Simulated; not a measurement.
# C4N3, a composed functional: a self-consistent calculation at fixed positions

Program: an electronic-structure code (development build), plane waves with its own PAW datasets. The system is an isolated atom, molecule or cluster in a periodic box.

## Input

Lengths are in Å, energies in eV and positions fractional. Keys for the starting density, mixing and convergence are left out.

```yaml
crystal:
  lattice:
    - [12.804392, 0.0, 0.0]
    - [0.0, 12.804392, 0.0]
    - [0.0, 0.0, 12.804392]
  atoms:
    - { symbol: C, position: [0.5, 0.5, 0.5], spin: 1.0 }
    - { symbol: C, position: [0.607731449, 0.5, 0.54425789], spin: 0.0 }
    - { symbol: "N", position: [0.691529599, 0.5, 0.578683579], spin: 0.0 }
    - { symbol: C, position: [0.446134276, 0.593298171, 0.54425789], spin: 0.0 }
    - { symbol: "N", position: [0.404235201, 0.665869498, 0.578683579], spin: 0.0 }
    - { symbol: C, position: [0.446134276, 0.406701829, 0.54425789], spin: 0.0 }
    - { symbol: "N", position: [0.404235201, 0.334130502, 0.578683579], spin: 0.0 }
kpoints:
  mp_grid: { grid: [1, 1, 1], shift: [0.0, 0.0, 0.0] }
magnetization:
  spin_polarized: true
scf:
  occupations: { method: fermi_dirac }
hamiltonian:
  pseudopotentials: { kind: paw }
  xc: { exchange: { b88: 0.22, rpw86: 0.78 }, correlation: vwn5 }
basis:
  ecutwfc: 420
```

## Result

- Free energy: -2214.8919 eV per cell, -316.4131 eV per atom (its zero depends on the PAW datasets)
- Energy extrapolated to zero smearing: -2214.8902 eV per cell
- Valence electrons: 31
- k-points at the start of the run: 1
- Spin: collinear
- Total spin moment of the cell: about 1.0 μB

Electrons near each atom are the smooth valence density's integral over a sphere (radii in Å: C 1.06, N 1.02). The spheres may overlap, only waves up to 11 Å⁻¹ are summed, and the values aren't ionic charges. The spin moments are the program's own, from other spheres that don't overlap.

| Atom | Electrons | Spin moment, μB |
|---|---|---|
| C 1 | 4.32 | 0.26 |
| C 2 | 4.85 | -0.01 |
| N 3 | 5.20 | 0.06 |
| C 4 | 4.85 | -0.01 |
| N 5 | 5.20 | 0.06 |
| C 6 | 4.85 | -0.01 |
| N 7 | 5.20 | 0.06 |

Long-wave Fourier components of the smooth valence density, as its integral over the cell times exp(-iG·r), in electrons:

| h k l | d, Å | Re | Im |
|---|---|---|---|
| 0 0 1 | 12.804 | -27.8 | 10.3 |
| 0 1 0 | 12.804 | -23.8 | 0.00 |
| 1 0 0 | 12.804 | -23.8 | -1.17 |
| 0 1 1 | 9.054 | 21.5 | -7.33 |
| 0 1 -1 | 9.054 | 21.5 | 7.33 |
| 1 0 1 | 9.054 | 22.0 | -6.32 |
| 1 0 -1 | 9.054 | 21.0 | 8.34 |
| 1 1 0 | 9.054 | 17.9 | -2.09 |
| 1 -1 0 | 9.054 | 17.9 | -2.09 |
| 1 1 1 | 7.393 | -15.4 | 6.74 |
| 1 1 -1 | 7.393 | -17.3 | -3.13 |
| 1 -1 1 | 7.393 | -15.4 | 6.74 |
| 1 -1 -1 | 7.393 | -17.3 | -3.13 |
| 0 0 2 | 6.402 | 19.7 | -17.2 |

This state isn't known to be the ground state.
